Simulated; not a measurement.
# NaF3Mo2, a composed functional: a self-consistent calculation at fixed positions

Program: an electronic-structure code (development build), plane waves with its own PAW datasets. The cell is a known structure type with other elements put in, then strained and with its atoms displaced. It was generated, and needn't be a real material.

## Input

Lengths are in Å, energies in eV and positions fractional. Keys for the starting density, mixing and convergence are left out.

```yaml
crystal:
  lattice:
    - [3.346878, -0.016265, 0.007506]
    - [-1.687525, 2.717778, 0.001573]
    - [0.019161, 0.015699, 8.948078]
  atoms:
    - { symbol: Na, position: [0.016722, 0.025696, 0.502729] }
    - { symbol: F, position: [0.40124, 0.609134, 0.664527] }
    - { symbol: F, position: [0.69059, 0.376007, 0.348011] }
    - { symbol: F, position: [0.035026, 0.039529, 0.02175] }
    - { symbol: Mo, position: [0.365724, 0.77757, 0.177952] }
    - { symbol: Mo, position: [0.64987, 0.270507, 0.829746] }
kpoints:
  mp_grid: { grid: [6, 7, 2], shift: [0.0, 0.0, 0.0] }
magnetization:
  spin_polarized: false
scf:
  occupations: { method: cold, width: 0.1471 }
  lower_state_search: "off"
hamiltonian:
  pseudopotentials: { kind: paw }
  xc: { exchange: slater, correlation: vwn5 }
basis:
  ecutwfc: 420
```

## Result

- Free energy: -13529.4627 eV per cell, -2254.9105 eV per atom (its zero depends on the PAW datasets)
- Energy extrapolated to zero smearing: -13529.4555 eV per cell
- Valence electrons: 58
- k-points at the start of the run: 44
- Spin: not polarised

Electrons near each atom are the smooth valence density's integral over a sphere (radii in Å: Na 1.40, F 0.96, Mo 1.40). The spheres may overlap, only waves up to 11 Å⁻¹ are summed, and the values aren't ionic charges.

| Atom | Electrons |
|---|---|
| Na 1 | 8.52 |
| F 2 | 6.68 |
| F 3 | 6.68 |
| F 4 | 6.65 |
| Mo 5 | 12.32 |
| Mo 6 | 12.26 |

Long-wave Fourier components of the smooth valence density, as its integral over the cell times exp(-iG·r), in electrons:

| h k l | d, Å | Re | Im |
|---|---|---|---|
| 0 0 1 | 8.948 | 2.70 | -0.77 |
| 0 0 2 | 4.474 | -3.54 | -0.92 |
| 0 0 3 | 2.983 | -6.46 | -1.91 |
| 1 -1 0 | 2.860 | -0.38 | -0.45 |
| 1 0 0 | 2.835 | -3.63 | 0.45 |
| 1 -1 1 | 2.726 | -6.53 | 2.36 |
| 1 -1 -1 | 2.723 | -5.22 | -3.84 |
| 0 1 0 | 2.709 | 3.97 | -2.65 |
| 1 0 1 | 2.707 | -5.33 | -3.30 |
| 1 0 -1 | 2.698 | 0.91 | 0.79 |
| 0 1 1 | 2.596 | 8.32 | -2.72 |
| 0 1 -1 | 2.591 | -2.89 | 2.64 |
| 1 -1 2 | 2.412 | 29.9 | -3.92 |
| 1 -1 -2 | 2.408 | 1.88 | 3.97 |

This state isn't known to be the ground state.
